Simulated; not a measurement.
# O5Na4K2B2, r2SCAN: a self-consistent calculation at fixed positions

Program: an electronic-structure code (development build), plane waves with its own PAW datasets. The cell is a crystal's, with a point defect. It was generated, and needn't be a real material.

## Input

Lengths are in Å, energies in eV and positions fractional. Keys for the starting density, mixing and convergence are left out.

```yaml
crystal:
  lattice:
    - [6.046019, -0.011358, 0.009631]
    - [-0.010536, 5.617398, 0.012407]
    - [0.00888, 0.012331, 5.605298]
  atoms:
    - { symbol: O, position: [0.244909, 0.744703, 0.047266] }
    - { symbol: Na, position: [0.477185, 0.748928, 0.367878] }
    - { symbol: Na, position: [0.020003, 0.756623, 0.374324] }
    - { symbol: Na, position: [0.977843, 0.246758, 0.627895] }
    - { symbol: Na, position: [0.527417, 0.257714, 0.627596] }
    - { symbol: O, position: [0.253084, 0.958478, 0.647988] }
    - { symbol: O, position: [0.247716, 0.544545, 0.654646] }
    - { symbol: O, position: [0.746601, 0.040234, 0.348237] }
    - { symbol: O, position: [0.738548, 0.472238, 0.350218] }
    - { symbol: K, position: [0.745256, 0.753892, 0.902594] }
    - { symbol: K, position: [0.245424, 0.257873, 0.07347] }
    - { symbol: B, position: [0.245203, 0.749633, 0.790668] }
    - { symbol: B, position: [0.752956, 0.249621, 0.207517] }
kpoints:
  mp_grid: { grid: [3, 3, 3], shift: [0.0, 0.0, 0.0] }
magnetization:
  spin_polarized: false
scf:
  occupations: { method: fermi_dirac, width: 0.0334 }
  lower_state_search: "off"
hamiltonian:
  pseudopotentials: { kind: paw }
  xc: r2scan
total_charge: -2
basis:
  ecutwfc: 500
```

## Result

- Free energy: -12189.1085 eV per cell, -937.6237 eV per atom (its zero depends on the PAW datasets)
- Energy extrapolated to zero smearing: -12189.1051 eV per cell
- Valence electrons: 92
- k-points at the start of the run: 14
- Spin: not polarised

Electrons near each atom are the smooth valence density's integral over a sphere (radii in Å: O 0.95, Na 1.40, K 1.40, B 1.15). The spheres may overlap, only waves up to 11 Å⁻¹ are summed, and the values aren't ionic charges.

| Atom | Electrons |
|---|---|
| O 1 | 5.84 |
| Na 2 | 8.60 |
| Na 3 | 8.57 |
| Na 4 | 8.50 |
| Na 5 | 8.53 |
| O 6 | 5.87 |
| O 7 | 5.90 |
| O 8 | 5.87 |
| O 9 | 5.82 |
| K 10 | 7.94 |
| K 11 | 7.97 |
| B 12 | 5.00 |
| B 13 | 3.86 |

Long-wave Fourier components of the smooth valence density, as its integral over the cell times exp(-iG·r), in electrons:

| h k l | d, Å | Re | Im |
|---|---|---|---|
| 1 0 0 | 6.046 | -0.21 | -5.12 |
| 0 1 0 | 5.617 | -0.40 | 5.95 |
| 0 0 1 | 5.605 | -15.9 | -0.85 |
| 1 -1 0 | 4.123 | -4.90 | 0.58 |
| 1 0 1 | 4.117 | 9.90 | -5.24 |
| 1 1 0 | 4.107 | 6.77 | 0.33 |
| 1 0 -1 | 4.104 | -9.35 | -5.93 |
| 0 1 1 | 3.977 | 8.65 | 3.70 |
| 0 1 -1 | 3.959 | -9.53 | 3.92 |
| 1 -1 -1 | 3.323 | 8.54 | -0.13 |
| 1 1 1 | 3.322 | -10.1 | -1.31 |
| 1 -1 1 | 3.320 | 8.74 | 2.51 |
| 1 1 -1 | 3.305 | -9.72 | 2.21 |
| 2 0 0 | 3.023 | -9.80 | -1.91 |

This state isn't known to be the ground state.
